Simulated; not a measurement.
# TeRb2Cl6, r2SCAN: a self-consistent calculation at fixed positions

Program: an electronic-structure code (development build), plane waves with its own PAW datasets. The cell is strained, with displaced atoms. It was generated, and needn't be a real material. It carries a charge of +1 e.

## Input

Lengths are in Å, energies in eV and positions fractional. Keys for the starting density, mixing and convergence are left out.

```yaml
crystal:
  lattice:
    - [0.000605, 5.117389, 5.19332]
    - [5.003881, 0.0729, 5.121025]
    - [5.085269, 5.126482, -0.008487]
  atoms:
    - { symbol: Te, position: [0.01273, 0.058395, 0.921998], spin: 0.1111 }
    - { symbol: Rb, position: [0.212197, 0.242761, 0.308654], spin: 0.1111 }
    - { symbol: Rb, position: [0.76954, 0.778833, 0.726368], spin: 0.1111 }
    - { symbol: Cl, position: [0.763859, 0.299091, 0.192385], spin: 0.1111 }
    - { symbol: Cl, position: [0.257522, 0.752871, 0.208068], spin: 0.1111 }
    - { symbol: Cl, position: [0.21895, 0.754637, 0.750174], spin: 0.1111 }
    - { symbol: Cl, position: [0.794464, 0.258751, 0.719144], spin: 0.1111 }
    - { symbol: Cl, position: [0.236995, 0.244798, 0.70811], spin: 0.1111 }
    - { symbol: Cl, position: [0.745027, 0.782168, 0.229014], spin: 0.1111 }
kpoints:
  mp_grid: { grid: [3, 3, 3], shift: [0.0, 0.0, 0.0] }
magnetization:
  spin_polarized: true
scf:
  occupations: { method: fermi_dirac, width: 0.0884 }
hamiltonian:
  pseudopotentials: { kind: paw }
  xc: r2scan
basis:
  ecutwfc: 500
total_charge: 1.0
```

## Result

- Free energy: -20066.0439 eV per cell, -2229.5604 eV per atom (its zero depends on the PAW datasets)
- Energy extrapolated to zero smearing: -20066.0012 eV per cell
- Valence electrons: 75
- k-points at the start of the run: 14
- Spin: collinear, with every site's spin moment under 0.01 μB

Electrons near each atom are the smooth valence density's integral over a sphere (radii in Å: Te 1.40, Rb 1.40, Cl 1.28). The spheres may overlap, only waves up to 11 Å⁻¹ are summed, and the values aren't ionic charges.

| Atom | Electrons |
|---|---|
| Te 1 | 14.27 |
| Rb 2 | 7.46 |
| Rb 3 | 7.43 |
| Cl 4 | 6.13 |
| Cl 5 | 6.11 |
| Cl 6 | 6.18 |
| Cl 7 | 6.37 |
| Cl 8 | 6.38 |
| Cl 9 | 6.10 |

Long-wave Fourier components of the smooth valence density, as the integral over the cell of the density times exp(-iG·r), in electrons:

| h k l | d, Å | Re | Im |
|---|---|---|---|
| 0 0 1 | 5.923 | 10.0 | 6.50 |
| 1 1 1 | 5.910 | 16.0 | 1.07 |
| 1 0 0 | 5.907 | 19.1 | -0.96 |
| 0 1 0 | 5.798 | 13.5 | -4.26 |
| 1 1 0 | 5.161 | 9.18 | -8.45 |
| 1 0 1 | 5.085 | 8.97 | 10.3 |
| 0 1 1 | 5.043 | 10.2 | 6.98 |
| 2 1 1 | 3.645 | 12.4 | -0.80 |
| 1 0 -1 | 3.636 | 9.14 | -5.17 |
| 1 1 2 | 3.610 | 9.84 | 1.71 |
| 0 1 -1 | 3.599 | 7.29 | -5.66 |
| 1 2 1 | 3.578 | 11.6 | -5.10 |
| 1 -1 0 | 3.552 | 11.5 | 4.62 |
| 2 1 0 | 3.121 | 7.59 | -5.89 |

This state isn't known to be the ground state.
